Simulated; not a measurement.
# Li4Ge2Pd2, a composed functional: a self-consistent calculation at fixed positions

Program: an electronic-structure code (development build), plane waves with its own PAW datasets. The cell is disordered. It was generated, and needn't be a real material.

## Input

Lengths are in Å, energies in eV and positions fractional. Keys for the starting density, mixing and convergence are left out.

```yaml
crystal:
  lattice:
    - [4.048647, -0.090812, -0.705999]
    - [-0.358018, 5.554981, 0.851015]
    - [0.653472, -0.398608, 5.249231]
  atoms:
    - { symbol: Li, position: [0.909883, 0.669157, 0.12516] }
    - { symbol: Li, position: [0.328722, 0.004509, 0.495834] }
    - { symbol: Li, position: [0.828201, 0.98212, 0.780569] }
    - { symbol: Li, position: [0.861978, 0.173524, 0.251924] }
    - { symbol: Ge, position: [0.881676, 0.404295, 0.634127] }
    - { symbol: Ge, position: [0.344927, 0.032139, 0.032571] }
    - { symbol: Pd, position: [0.390206, 0.597668, 0.84532] }
    - { symbol: Pd, position: [0.395145, 0.503305, 0.363962] }
kpoints:
  mp_grid: { grid: [5, 3, 4], shift: [0.5, 0.0, 0.0] }
magnetization:
  spin_polarized: false
scf:
  occupations: { method: fermi_dirac }
  lower_state_search: "off"
hamiltonian:
  pseudopotentials: { kind: paw }
  xc: { exchange: r2scan, correlation: pbe }
basis:
  ecutwfc: 500
```

## Result

- Free energy: -23397.2233 eV per cell, -2924.6529 eV per atom (its zero depends on the PAW datasets)
- Energy extrapolated to zero smearing: -23397.1668 eV per cell
- Valence electrons: 76
- k-points at the start of the run: 31
- Spin: not polarised

Electrons near each atom are the smooth valence density's integral over a sphere (radii in Å: Li 1.40, Ge 1.40, Pd 1.40). The spheres may overlap, only waves up to 11 Å⁻¹ are summed, and the values aren't ionic charges.

| Atom | Electrons |
|---|---|
| Li 1 | 2.98 |
| Li 2 | 2.81 |
| Li 3 | 3.06 |
| Li 4 | 2.99 |
| Ge 5 | 12.97 |
| Ge 6 | 12.90 |
| Pd 7 | 17.36 |
| Pd 8 | 17.38 |

Long-wave Fourier components of the smooth valence density, as the integral over the cell of the density times exp(-iG·r), in electrons:

| h k l | d, Å | Re | Im |
|---|---|---|---|
| 0 1 0 | 5.586 | -21.8 | 0.09 |
| 0 0 1 | 5.288 | 2.22 | 5.86 |
| 1 0 0 | 4.082 | -16.9 | -16.5 |
| 0 1 1 | 3.967 | 14.1 | 1.66 |
| 0 1 -1 | 3.725 | 19.6 | 13.6 |
| 1 -1 0 | 3.479 | -1.33 | 9.24 |
| 1 0 -1 | 3.296 | -1.64 | -14.2 |
| 1 0 1 | 3.171 | -12.5 | -4.64 |
| 1 1 0 | 3.139 | 12.4 | -7.86 |
| 1 -1 -1 | 3.009 | 5.38 | 3.36 |
| 1 -1 1 | 2.814 | -5.75 | -14.1 |
| 0 2 0 | 2.793 | 28.0 | -8.62 |
| 1 1 1 | 2.705 | 3.31 | 0.65 |
| 1 1 -1 | 2.694 | -12.7 | -3.72 |

This state isn't known to be the ground state.
